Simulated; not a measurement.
# Se8Nd4Cu4, PBE: a self-consistent calculation at fixed positions

Program: an electronic-structure code (development build), plane waves with its own PAW datasets. The cell is strained, with displaced atoms. It was generated, and needn't be a real material.

## Input

Lengths are in Å, energies in eV and positions fractional. Keys for the starting density, mixing and convergence are left out.

```yaml
crystal:
  lattice:
    - [6.685037, 0.078229, -0.055935]
    - [0.086737, 7.340193, -0.032968]
    - [-0.960622, -0.041822, 7.103322]
  atoms:
    - { symbol: Se, position: [0.578233, 0.278761, 0.995663] }
    - { symbol: Se, position: [0.415146, 0.778645, 0.50226] }
    - { symbol: Se, position: [0.42447, 0.724174, 0.001305] }
    - { symbol: Se, position: [0.581156, 0.229598, 0.494615] }
    - { symbol: Se, position: [0.100724, 0.384169, 0.281471] }
    - { symbol: Se, position: [0.910226, 0.885506, 0.219673] }
    - { symbol: Se, position: [0.895065, 0.611639, 0.721742] }
    - { symbol: Se, position: [0.09374, 0.11249, 0.779729] }
    - { symbol: Nd, position: [0.310598, 0.047809, 0.196015] }
    - { symbol: Nd, position: [0.69566, 0.550462, 0.305272] }
    - { symbol: Nd, position: [0.686838, 0.947473, 0.797562] }
    - { symbol: Nd, position: [0.302156, 0.454002, 0.700423] }
    - { symbol: Cu, position: [0.076867, 0.657595, 0.056815] }
    - { symbol: Cu, position: [0.922153, 0.156817, 0.456037] }
    - { symbol: Cu, position: [0.925284, 0.335653, 0.945704] }
    - { symbol: Cu, position: [0.070062, 0.837479, 0.557531] }
kpoints:
  mp_grid: { grid: [3, 3, 3], shift: [0.5, 0.0, 0.5] }
magnetization:
  spin_polarized: false
scf:
  occupations: { method: fermi_dirac }
  lower_state_search: "off"
hamiltonian:
  pseudopotentials: { kind: paw }
  xc: pbe
basis:
  ecutwfc: 420
```

## Result

- Free energy: -99590.3829 eV per cell, -6224.3989 eV per atom (its zero depends on the PAW datasets)
- Energy extrapolated to zero smearing: -99589.0929 eV per cell
- Valence electrons: 260
- k-points at the start of the run: 14
- Spin: not polarised

Electrons near each atom are the smooth valence density's integral over a sphere (radii in Å: Se 1.40, Nd 1.40, Cu 1.40). The spheres may overlap, only waves up to 11 Å⁻¹ are summed, and the values aren't ionic charges.

| Atom | Electrons |
|---|---|
| Se 1 | 15.16 |
| Se 2 | 15.18 |
| Se 3 | 15.17 |
| Se 4 | 15.17 |
| Se 5 | 15.14 |
| Se 6 | 15.16 |
| Se 7 | 15.15 |
| Se 8 | 15.17 |
| Nd 9 | 11.51 |
| Nd 10 | 11.50 |
| Nd 11 | 11.51 |
| Nd 12 | 11.50 |
| Cu 13 | 18.57 |
| Cu 14 | 18.59 |
| Cu 15 | 18.59 |
| Cu 16 | 18.59 |

Long-wave Fourier components of the smooth valence density, as its integral over the cell times exp(-iG·r), in electrons:

| h k l | d, Å | Re | Im |
|---|---|---|---|
| 0 1 0 | 7.338 | -0.32 | 0.37 |
| 0 0 1 | 7.095 | -0.52 | 1.53 |
| 1 0 0 | 6.616 | 43.7 | 0.38 |
| 1 0 -1 | 5.223 | 0.76 | -1.92 |
| 0 1 -1 | 5.123 | -23.6 | -0.69 |
| 0 1 1 | 5.079 | -22.7 | 0.39 |
| 1 1 0 | 4.969 | 20.8 | -0.30 |
| 1 -1 0 | 4.861 | -19.4 | -0.06 |
| 1 0 1 | 4.528 | -2.63 | -0.45 |
| 1 1 -1 | 4.304 | -18.7 | -1.70 |
| 1 -1 -1 | 4.208 | -14.3 | -0.17 |
| 1 1 1 | 3.870 | -20.5 | -0.35 |
| 1 -1 1 | 3.837 | -22.9 | 0.98 |
| 0 2 0 | 3.669 | -40.1 | 0.73 |

This state isn't known to be the ground state.
